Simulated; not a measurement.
# LiIrF6, PBE: a self-consistent calculation at fixed positions

Program: an electronic-structure code (development build), plane waves with its own PAW datasets. The cell matches entry 1531409 of the Crystallography Open Database, at 0.988 times its volume per atom.

## Input

Lengths are in Å, energies in eV and positions fractional. Keys for the starting density, mixing and convergence are left out.

```yaml
crystal:
  lattice:
    - [2.520512, 4.365654, 0.0]
    - [-2.520512, 4.365654, 0.0]
    - [-2.520512, 1.455215, 4.523643]
  atoms:
    - { symbol: Li, position: [0.5, 0.0, 0.5] }
    - { symbol: Ir, position: [0.0, 0.0, 0.0] }
    - { symbol: F, position: [0.238, 0.1248, 0.7609] }
    - { symbol: F, position: [0.6372, 0.4771, 0.7609] }
    - { symbol: F, position: [0.8857, 0.8763, 0.7609] }
    - { symbol: F, position: [0.762, 0.8752, 0.2391] }
    - { symbol: F, position: [0.3628, 0.5229, 0.2391] }
    - { symbol: F, position: [0.1143, 0.1237, 0.2391] }
kpoints:
  mp_grid: { grid: [4, 5, 4], shift: [0.5, 0.0, 0.0] }
magnetization:
  spin_polarized: false
scf:
  occupations: { method: fermi_dirac }
  lower_state_search: "off"
hamiltonian:
  pseudopotentials: { kind: paw }
  xc: pbe
basis:
  ecutwfc: 420
```

## Result

- Free energy: -16988.5507 eV per cell, -2123.5688 eV per atom (its zero depends on the PAW datasets)
- Energy extrapolated to zero smearing: -16988.3860 eV per cell
- Valence electrons: 62
- k-points at the start of the run: 40
- Spin: not polarised

Electrons near each atom are the smooth valence density's integral over a sphere (radii in Å: Li 1.40, Ir 1.40, F 0.96). The spheres may overlap, only waves up to 11 Å⁻¹ are summed, and the values aren't ionic charges.

| Atom | Electrons |
|---|---|
| Li 1 | 3.31 |
| Ir 2 | 17.12 |
| F 3 | 6.73 |
| F 4 | 6.73 |
| F 5 | 6.73 |
| F 6 | 6.73 |
| F 7 | 6.73 |
| F 8 | 6.73 |

Long-wave Fourier components of the smooth valence density, as its integral over the cell times exp(-iG·r), in electrons:

| h k l | d, Å | Re | Im |
|---|---|---|---|
| 0 0 1 | 4.524 | 13.1 | 0.00 |
| 0 1 1 | 4.156 | 12.2 | 0.00 |
| 1 0 0 | 4.156 | 12.2 | 0.00 |
| 1 1 0 | 4.156 | 12.2 | 0.00 |
| 0 1 0 | 3.671 | 18.3 | 0.00 |
| 1 0 -1 | 3.671 | 18.3 | 0.00 |
| 1 1 1 | 3.671 | 18.3 | 0.00 |
| 0 1 2 | 2.679 | 6.16 | 0.00 |
| 1 0 1 | 2.679 | 6.17 | 0.00 |
| 1 1 -1 | 2.679 | 6.17 | 0.00 |
| 1 -1 -1 | 2.521 | -3.88 | 0.00 |
| 1 2 1 | 2.521 | -3.88 | 0.00 |
| 2 1 0 | 2.521 | -3.88 | 0.00 |
| 0 1 -1 | 2.305 | 4.47 | 0.00 |

This state isn't known to be the ground state.
